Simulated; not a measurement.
# Pd4Pb2Bi2NaBa2ReO6, PBE: a self-consistent calculation at fixed positions

Program: an electronic-structure code (development build), plane waves with its own PAW datasets. The cell is a stack of two films. It was generated, and needn't be a real material.

## Input

Lengths are in Å, energies in eV and positions fractional. Keys for the starting density, mixing and convergence are left out.

```yaml
crystal:
  lattice:
    - [5.746809, 0.002948, 0.002523]
    - [-0.559875, -5.662808, -0.00229]
    - [0.004523, 0.003721, 10.292539]
  atoms:
    - { symbol: Pd, position: [0.13115, 0.591376, 0.307979] }
    - { symbol: Pd, position: [0.823756, 0.700338, 0.100384] }
    - { symbol: Pd, position: [0.419496, 0.323334, 0.163711] }
    - { symbol: Pd, position: [0.790832, 0.189926, 0.411077] }
    - { symbol: Pb, position: [0.258805, 0.082932, 0.383124] }
    - { symbol: Pb, position: [0.892095, 0.217629, 0.149004] }
    - { symbol: Bi, position: [0.658435, 0.678078, 0.355569] }
    - { symbol: Bi, position: [0.342887, 0.814472, 0.079591] }
    - { symbol: Na, position: [0.421447, 0.416783, 0.865228] }
    - { symbol: Ba, position: [0.414763, 0.916773, 0.658602] }
    - { symbol: Ba, position: [0.924102, 0.412415, 0.656737] }
    - { symbol: Re, position: [0.918732, 0.916736, 0.868655] }
    - { symbol: O, position: [0.143934, 0.141276, 0.866627] }
    - { symbol: O, position: [0.41954, 0.422654, 0.635298] }
    - { symbol: O, position: [0.685705, 0.695082, 0.869482] }
    - { symbol: O, position: [0.916867, 0.92891, 0.680138] }
    - { symbol: O, position: [0.695804, 0.136502, 0.867977] }
    - { symbol: O, position: [0.14219, 0.692394, 0.867569] }
kpoints:
  mp_grid: { grid: [3, 3, 2], shift: [0.5, 0.0, 0.5] }
magnetization:
  spin_polarized: false
scf:
  occupations: { method: fermi_dirac }
  lower_state_search: "off"
hamiltonian:
  pseudopotentials: { kind: paw }
  xc: pbe
basis:
  ecutwfc: 420
```

## Result

- Free energy: -104158.7356 eV per cell, -5786.5964 eV per atom (its zero depends on the PAW datasets)
- Energy extrapolated to zero smearing: -104158.6471 eV per cell
- Valence electrons: 210
- k-points at the start of the run: 9
- Spin: not polarised

Electrons near each atom are the smooth valence density's integral over a sphere (radii in Å: Pd 1.40, Pb 1.40, Bi 1.40, Na 1.40, Ba 1.40, Re 1.40, O 0.95). The spheres may overlap, only waves up to 11 Å⁻¹ are summed, and the values aren't ionic charges.

| Atom | Electrons |
|---|---|
| Pd 1 | 17.26 |
| Pd 2 | 17.30 |
| Pd 3 | 17.25 |
| Pd 4 | 17.27 |
| Pb 5 | 12.06 |
| Pb 6 | 12.03 |
| Bi 7 | 12.80 |
| Bi 8 | 12.74 |
| Na 9 | 8.69 |
| Ba 10 | 7.38 |
| Ba 11 | 7.38 |
| Re 12 | 15.38 |
| O 13 | 5.82 |
| O 14 | 5.48 |
| O 15 | 5.81 |
| O 16 | 5.65 |
| O 17 | 5.67 |
| O 18 | 5.69 |

Long-wave Fourier components of the smooth valence density, as its integral over the cell times exp(-iG·r), in electrons:

| h k l | d, Å | Re | Im |
|---|---|---|---|
| 0 0 1 | 10.293 | 18.7 | -28.5 |
| 1 0 0 | 5.719 | 9.36 | 9.45 |
| 0 1 0 | 5.662 | -0.71 | 3.50 |
| 0 0 2 | 5.146 | -19.4 | 17.3 |
| 1 0 1 | 5.001 | -1.76 | 1.96 |
| 1 0 -1 | 4.997 | 2.88 | -2.65 |
| 0 1 -1 | 4.963 | 3.98 | 1.04 |
| 0 1 1 | 4.960 | -4.90 | 34.5 |
| 1 -1 0 | 4.239 | 14.8 | -2.02 |
| 1 -1 1 | 3.921 | 16.8 | 5.38 |
| 1 -1 -1 | 3.918 | 22.4 | -22.1 |
| 1 1 0 | 3.838 | 9.39 | 15.8 |
| 1 0 2 | 3.827 | -7.44 | 21.7 |
| 1 0 -2 | 3.824 | -0.96 | -1.79 |

This state isn't known to be the ground state.
